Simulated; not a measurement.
# Sn2Co2S8Cu4, r2SCAN: a self-consistent calculation at fixed positions

Program: an electronic-structure code (development build), plane waves with its own PAW datasets. The cell is a slab in vacuum. It was generated, and needn't be a real material.

## Input

Lengths are in Å, energies in eV and positions fractional. Keys for the starting density, mixing and convergence are left out.

```yaml
crystal:
  lattice:
    - [5.47074, 0.0, 0.0]
    - [2.587431, -6.090534, 0.0]
    - [0.0, 0.0, 26.59360256]
  atoms:
    - { symbol: Sn, position: [0.69806, 0.617378, 0.48662303] }
    - { symbol: Sn, position: [0.914695, 0.226723, 0.68037426] }
    - { symbol: Co, position: [0.081742, 0.826135, 0.39159908] }
    - { symbol: Co, position: [0.312549, 0.428195, 0.58641432] }
    - { symbol: S, position: [0.267202, 0.937783, 0.4648431] }
    - { symbol: S, position: [0.497692, 0.532681, 0.65651838] }
    - { symbol: S, position: [0.384247, 0.714879, 0.31962574] }
    - { symbol: S, position: [0.593791, 0.310914, 0.51403605] }
    - { symbol: S, position: [0.696821, 0.128625, 0.36847117] }
    - { symbol: S, position: [0.890643, 0.736027, 0.5630958] }
    - { symbol: S, position: [0.011156, 0.511002, 0.41287456] }
    - { symbol: S, position: [0.225394, 0.123686, 0.60971064] }
    - { symbol: Cu, position: [0.806008, 0.43249, 0.34277203] }
    - { symbol: Cu, position: [0.987499, 0.028877, 0.53741733] }
    - { symbol: Cu, position: [0.397989, 0.231707, 0.44058229] }
    - { symbol: Cu, position: [0.606825, 0.829326, 0.63432127] }
kpoints:
  mp_grid: { grid: [4, 3, 1], shift: [0.0, 0.5, 0.0] }
magnetization:
  spin_polarized: false
scf:
  occupations: { method: fermi_dirac }
  lower_state_search: "off"
hamiltonian:
  pseudopotentials: { kind: paw }
  xc: r2scan
efield:
  axis: 3
  dipole_correction: true
basis:
  ecutwfc: 500
```

## Result

- Free energy: -56110.5641 eV per cell, -3506.9103 eV per atom (its zero depends on the PAW datasets)
- Energy extrapolated to zero smearing: -56110.2843 eV per cell
- Valence electrons: 186
- k-points at the start of the run: 7
- Spin: not polarised

Electrons near each atom are the smooth valence density's integral over a sphere (radii in Å: Sn 1.40, Co 1.39, S 1.32, Cu 1.40). The spheres may overlap, only waves up to 11 Å⁻¹ are summed, and the values aren't ionic charges.

| Atom | Electrons |
|---|---|
| Sn 1 | 12.19 |
| Sn 2 | 12.13 |
| Co 3 | 16.29 |
| Co 4 | 16.34 |
| S 5 | 5.31 |
| S 6 | 5.33 |
| S 7 | 5.04 |
| S 8 | 5.40 |
| S 9 | 5.17 |
| S 10 | 5.34 |
| S 11 | 5.36 |
| S 12 | 5.39 |
| Cu 13 | 18.25 |
| Cu 14 | 18.51 |
| Cu 15 | 18.47 |
| Cu 16 | 18.40 |

Long-wave Fourier components of the smooth valence density, as its integral over the cell times exp(-iG·r), in electrons:

| h k l | d, Å | Re | Im |
|---|---|---|---|
| 0 0 1 | 26.594 | -143 | 2.70 |
| 0 0 2 | 13.297 | 48.9 | -2.07 |
| 0 0 3 | 8.864 | 25.9 | -0.46 |
| 0 0 4 | 6.648 | -41.1 | 0.97 |
| 0 1 0 | 6.090 | -3.67 | -7.77 |
| 0 1 1 | 5.937 | 1.37 | 16.8 |
| 0 1 -1 | 5.937 | -3.48 | -5.63 |
| 0 1 2 | 5.537 | 11.9 | -13.7 |
| 0 1 -2 | 5.537 | 8.32 | 8.03 |
| 0 0 5 | 5.319 | 13.8 | 1.09 |
| 1 0 0 | 5.035 | 4.00 | 9.80 |
| 0 1 3 | 5.020 | -21.4 | 4.60 |
| 0 1 -3 | 5.020 | -5.59 | 5.74 |
| 1 0 1 | 4.947 | -1.68 | -9.91 |

This state isn't known to be the ground state.
